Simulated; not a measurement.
# Rh2La2In4, r2SCAN +U: a self-consistent calculation at fixed positions

Program: an electronic-structure code (development build), plane waves with its own PAW datasets. The cell is disordered. It was generated, and needn't be a real material.

## Input

Lengths are in Å, energies in eV and positions fractional. Keys for the starting density, mixing and convergence are left out.

```yaml
crystal:
  lattice:
    - [5.5621, 0.018152, -0.214356]
    - [-0.344098, 6.776131, 0.198872]
    - [0.106855, -0.861304, 5.513317]
  atoms:
    - { symbol: Rh, position: [0.960174, 0.984351, 0.213816] }
    - { symbol: Rh, position: [0.471842, 0.928237, 0.655832] }
    - { symbol: La, position: [0.512049, 0.244244, 0.287507] }
    - { symbol: La, position: [0.057344, 0.601106, 0.448159] }
    - { symbol: In, position: [0.311648, 0.351176, 0.801969] }
    - { symbol: In, position: [0.80079, 0.446929, 0.893878] }
    - { symbol: In, position: [0.950123, 0.054567, 0.738031] }
    - { symbol: In, position: [0.554701, 0.705374, 0.214443] }
kpoints:
  mp_grid: { grid: [3, 3, 3], shift: [0.5, 0.0, 0.0] }
magnetization:
  spin_polarized: false
scf:
  occupations: { method: fermi_dirac }
  lower_state_search: "off"
hamiltonian:
  pseudopotentials: { kind: paw }
  xc: r2scan
  hubbard:
    projectors: all-electron-ortho-atomic
    sites: [{ species: Rh, l: d, u_eff: 0.81 }]
basis:
  ecutwfc: 500
```

## Result

- Free energy: -47806.4902 eV per cell, -5975.8113 eV per atom (its zero depends on the PAW datasets)
- Energy extrapolated to zero smearing: -47806.4022 eV per cell
- Valence electrons: 108
- k-points at the start of the run: 14
- Spin: not polarised

Electrons near each atom are the smooth valence density's integral over a sphere (radii in Å: Rh 1.40, La 1.40, In 1.40). The spheres may overlap, only waves up to 11 Å⁻¹ are summed, and the values aren't ionic charges.

| Atom | Electrons |
|---|---|
| Rh 1 | 16.08 |
| Rh 2 | 16.05 |
| La 3 | 8.24 |
| La 4 | 8.25 |
| In 5 | 11.66 |
| In 6 | 11.64 |
| In 7 | 11.51 |
| In 8 | 11.54 |

Eigenvalues of the Hubbard occupation matrices (for one spin):

- Rh 1 4d: 0.81 0.85 0.86 0.88 0.89
- Rh 2 4d: 0.79 0.84 0.88 0.88 0.90

Long-wave Fourier components of the smooth valence density, as its integral over the cell times exp(-iG·r), in electrons:

| h k l | d, Å | Re | Im |
|---|---|---|---|
| 0 1 0 | 6.725 | 12.7 | -1.06 |
| 1 0 0 | 5.558 | -1.33 | 6.14 |
| 0 0 1 | 5.535 | -0.59 | 4.95 |
| 0 1 -1 | 4.568 | -22.9 | -7.03 |
| 1 -1 0 | 4.396 | 10.5 | 6.13 |
| 1 1 0 | 4.180 | 2.77 | -3.10 |
| 0 1 1 | 4.029 | 3.66 | -8.54 |
| 1 0 -1 | 3.973 | -2.98 | 11.8 |
| 1 0 1 | 3.872 | 12.5 | 5.16 |
| 1 -1 1 | 3.553 | 10.7 | -15.3 |
| 1 1 -1 | 3.506 | 2.06 | 7.24 |
| 0 2 0 | 3.362 | 19.1 | 10.1 |
| 1 -1 -1 | 3.342 | 14.7 | 9.86 |
| 1 1 1 | 3.188 | 13.5 | -18.6 |

This state isn't known to be the ground state.
